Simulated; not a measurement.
# CeSn3HGaLaNi2, r2SCAN: a self-consistent calculation at fixed positions

Program: an electronic-structure code (development build), plane waves with its own PAW datasets. The cell is a stack of two films. It was generated, and needn't be a real material.

## Input

Lengths are in Å, energies in eV and positions fractional. Keys for the starting density, mixing and convergence are left out.

```yaml
crystal:
  lattice:
    - [4.315353, -0.004125, -0.021989]
    - [-0.004451, 4.656665, -0.006928]
    - [-0.046473, -0.013569, 9.118404]
  atoms:
    - { symbol: Ce, position: [0.974409, 0.446964, 0.218893] }
    - { symbol: Sn, position: [0.470365, 0.892324, 0.371275] }
    - { symbol: H, position: [0.480575, 0.376089, 0.077166] }
    - { symbol: Ga, position: [0.494656, 0.045016, 0.070567] }
    - { symbol: Sn, position: [0.08927, 0.217638, 0.916927] }
    - { symbol: Sn, position: [0.089115, 0.2224, 0.670578] }
    - { symbol: La, position: [0.578994, 0.713434, 0.792467] }
    - { symbol: Ni, position: [0.080015, 0.731079, 0.55495] }
    - { symbol: Ni, position: [0.588266, 0.216783, 0.548156] }
kpoints:
  mp_grid: { grid: [4, 4, 2], shift: [0.0, 0.5, 0.5] }
magnetization:
  spin_polarized: false
scf:
  occupations: { method: fermi_dirac }
  lower_state_search: standard
hamiltonian:
  pseudopotentials: { kind: paw }
  xc: r2scan
basis:
  ecutwfc: 500
```

## Result

- Free energy: -46466.0845 eV per cell, -5162.8983 eV per atom (its zero depends on the PAW datasets)
- Energy extrapolated to zero smearing: -46465.9219 eV per cell
- Valence electrons: 115
- k-points at the start of the run: 16
- Spin: not polarised

Electrons near each atom are the smooth valence density's integral over a sphere (radii in Å: Ce 1.40, Sn 1.40, H 0.66, Ga 1.40, La 1.40, Ni 1.38). The spheres may overlap, only waves up to 11 Å⁻¹ are summed, and the values aren't ionic charges.

| Atom | Electrons |
|---|---|
| Ce 1 | 9.28 |
| Sn 2 | 12.45 |
| H 3 | 0.72 |
| Ga 4 | 12.47 |
| Sn 5 | 12.87 |
| Sn 6 | 12.91 |
| La 7 | 8.26 |
| Ni 8 | 17.61 |
| Ni 9 | 17.86 |

Long-wave Fourier components of the smooth valence density, as its integral over the cell times exp(-iG·r), in electrons:

| h k l | d, Å | Re | Im |
|---|---|---|---|
| 0 0 1 | 9.118 | -20.3 | 12.8 |
| 0 1 0 | 4.657 | 15.1 | -13.8 |
| 0 0 2 | 4.559 | 18.9 | -16.7 |
| 1 0 0 | 4.315 | -2.23 | -8.63 |
| 0 1 -1 | 4.152 | -7.21 | -8.55 |
| 0 1 1 | 4.142 | 9.42 | -12.3 |
| 1 0 -1 | 3.916 | -4.46 | -13.9 |
| 1 0 1 | 3.885 | 3.97 | 11.9 |
| 0 1 -2 | 3.263 | 21.5 | -5.88 |
| 0 1 2 | 3.253 | 2.12 | -3.54 |
| 1 -1 0 | 3.168 | -24.2 | -4.13 |
| 1 1 0 | 3.162 | -15.9 | 0.16 |
| 1 0 -2 | 3.150 | -8.24 | 3.56 |
| 1 0 2 | 3.118 | -7.07 | -6.61 |

This state isn't known to be the ground state.
